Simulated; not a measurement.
# BiTa, a composed functional: a self-consistent calculation at fixed positions

Program: an electronic-structure code (development build), plane waves with its own PAW datasets. The cell is a known structure type with other elements put in, at an estimated volume. It was generated, and needn't be a real material.

## Input

Lengths are in Å, energies in eV and positions fractional. Keys for the starting density, mixing and convergence are left out.

```yaml
crystal:
  lattice:
    - [0.0, 2.79629, 2.79629]
    - [2.79629, 0.0, 2.79629]
    - [2.79629, 2.79629, 0.0]
  atoms:
    - { symbol: Bi, position: [0.0, 0.0, 0.0] }
    - { symbol: Ta, position: [0.5, 0.5, 0.5] }
kpoints:
  mp_grid: { grid: [6, 6, 6], shift: [0.0, 0.0, 0.0] }
magnetization:
  spin_polarized: false
scf:
  occupations: { method: fermi_dirac, width: 0.0603 }
  lower_state_search: "off"
hamiltonian:
  pseudopotentials: { kind: paw }
  xc: { exchange: { pbe: 0.75, rpw86: 0.25 }, correlation: pbe }
basis:
  ecutwfc: 420
```

## Result

- Free energy: -22365.7054 eV per cell, -11182.8527 eV per atom (its zero depends on the PAW datasets)
- Energy extrapolated to zero smearing: -22365.6906 eV per cell
- Valence electrons: 28
- k-points at the start of the run: 16
- Spin: not polarised

Electrons near each atom are the smooth valence density's integral over a sphere (radii in Å: Bi 1.40, Ta 1.40). The spheres may overlap, only waves up to 11 Å⁻¹ are summed, and the values aren't ionic charges.

| Atom | Electrons |
|---|---|
| Bi 1 | 13.28 |
| Ta 2 | 11.24 |

Long-wave Fourier components of the smooth valence density, as its integral over the cell times exp(-iG·r), in electrons:

| h k l | d, Å | Re | Im |
|---|---|---|---|
| 0 0 1 | 3.229 | 1.42 | 0.00 |
| 0 1 0 | 3.229 | 1.42 | 0.00 |
| 1 0 0 | 3.229 | 1.42 | 0.00 |
| 1 1 1 | 3.229 | 1.42 | 0.00 |
| 0 1 1 | 2.796 | 13.2 | 0.00 |
| 1 0 1 | 2.796 | 13.2 | 0.00 |
| 1 1 0 | 2.796 | 13.2 | 0.00 |
| 0 1 -1 | 1.977 | 7.63 | 0.00 |
| 1 0 -1 | 1.977 | 7.63 | 0.00 |
| 1 1 2 | 1.977 | 7.63 | 0.00 |
| 1 2 1 | 1.977 | 7.63 | 0.00 |
| 1 -1 0 | 1.977 | 7.63 | 0.00 |
| 2 1 1 | 1.977 | 7.63 | 0.00 |
| 0 1 2 | 1.686 | 0.65 | 0.00 |

This state isn't known to be the ground state.
